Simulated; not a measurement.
# Y2P2O6, r2SCAN: a self-consistent calculation at fixed positions

Program: an electronic-structure code (development build), plane waves with its own PAW datasets. The cell is disordered. It was generated, and needn't be a real material.

## Input

Lengths are in Å, energies in eV and positions fractional. Keys for the starting density, mixing and convergence are left out.

```yaml
crystal:
  lattice:
    - [5.51035, -0.326278, 0.596688]
    - [0.792968, 4.974958, 0.114147]
    - [-1.094932, -0.620642, 5.18922]
  atoms:
    - { symbol: "Y", position: [0.080944, 0.419974, 0.228267] }
    - { symbol: "Y", position: [0.66696, 0.981909, 0.352889] }
    - { symbol: P, position: [0.121567, 0.896206, 0.919358] }
    - { symbol: P, position: [0.56336, 0.454285, 0.076844] }
    - { symbol: O, position: [0.312535, 0.774212, 0.543767] }
    - { symbol: O, position: [0.481498, 0.766383, 0.851459] }
    - { symbol: O, position: [0.224663, 0.483248, 0.773619] }
    - { symbol: O, position: [0.794109, 0.744511, 0.773488] }
    - { symbol: O, position: [0.538276, 0.408515, 0.678579] }
    - { symbol: O, position: [0.137694, 0.148205, 0.63223] }
kpoints:
  mp_grid: { grid: [3, 4, 4], shift: [0.5, 0.5, 0.0] }
magnetization:
  spin_polarized: false
scf:
  occupations: { method: fermi_dirac, width: 0.1141 }
  lower_state_search: "off"
hamiltonian:
  pseudopotentials: { kind: paw }
  xc: r2scan
basis:
  ecutwfc: 500
```

## Result

- Free energy: -12632.7377 eV per cell, -1263.2738 eV per atom (its zero depends on the PAW datasets)
- Energy extrapolated to zero smearing: -12632.6149 eV per cell
- Valence electrons: 68
- k-points at the start of the run: 24
- Spin: not polarised

Electrons near each atom are the smooth valence density's integral over a sphere (radii in Å: Y 1.40, P 1.39, O 0.95). The spheres may overlap, only waves up to 11 Å⁻¹ are summed, and the values aren't ionic charges.

| Atom | Electrons |
|---|---|
| Y 1 | 8.71 |
| Y 2 | 8.61 |
| P 3 | 4.35 |
| P 4 | 4.47 |
| O 5 | 5.44 |
| O 6 | 5.48 |
| O 7 | 5.41 |
| O 8 | 5.45 |
| O 9 | 5.43 |
| O 10 | 5.41 |

Long-wave Fourier components of the smooth valence density, as its integral over the cell times exp(-iG·r), in electrons:

| h k l | d, Å | Re | Im |
|---|---|---|---|
| 1 0 0 | 5.506 | -4.67 | -6.54 |
| 0 0 1 | 5.280 | -4.06 | 11.0 |
| 0 1 0 | 4.979 | -5.21 | 6.30 |
| 1 0 -1 | 3.975 | -4.66 | 6.93 |
| 1 1 0 | 3.871 | -3.59 | -0.04 |
| 0 1 -1 | 3.854 | 1.37 | 5.56 |
| 1 0 1 | 3.666 | 7.26 | -3.38 |
| 1 -1 0 | 3.538 | 3.07 | 12.9 |
| 0 1 1 | 3.428 | -13.1 | -1.05 |
| 1 1 -1 | 3.368 | -5.47 | -7.24 |
| 1 -1 1 | 2.982 | 6.55 | 10.1 |
| 1 1 1 | 2.923 | 2.21 | 5.66 |
| 1 -1 -1 | 2.898 | -2.23 | -12.6 |
| 2 0 0 | 2.753 | -2.38 | -11.5 |

This state isn't known to be the ground state.
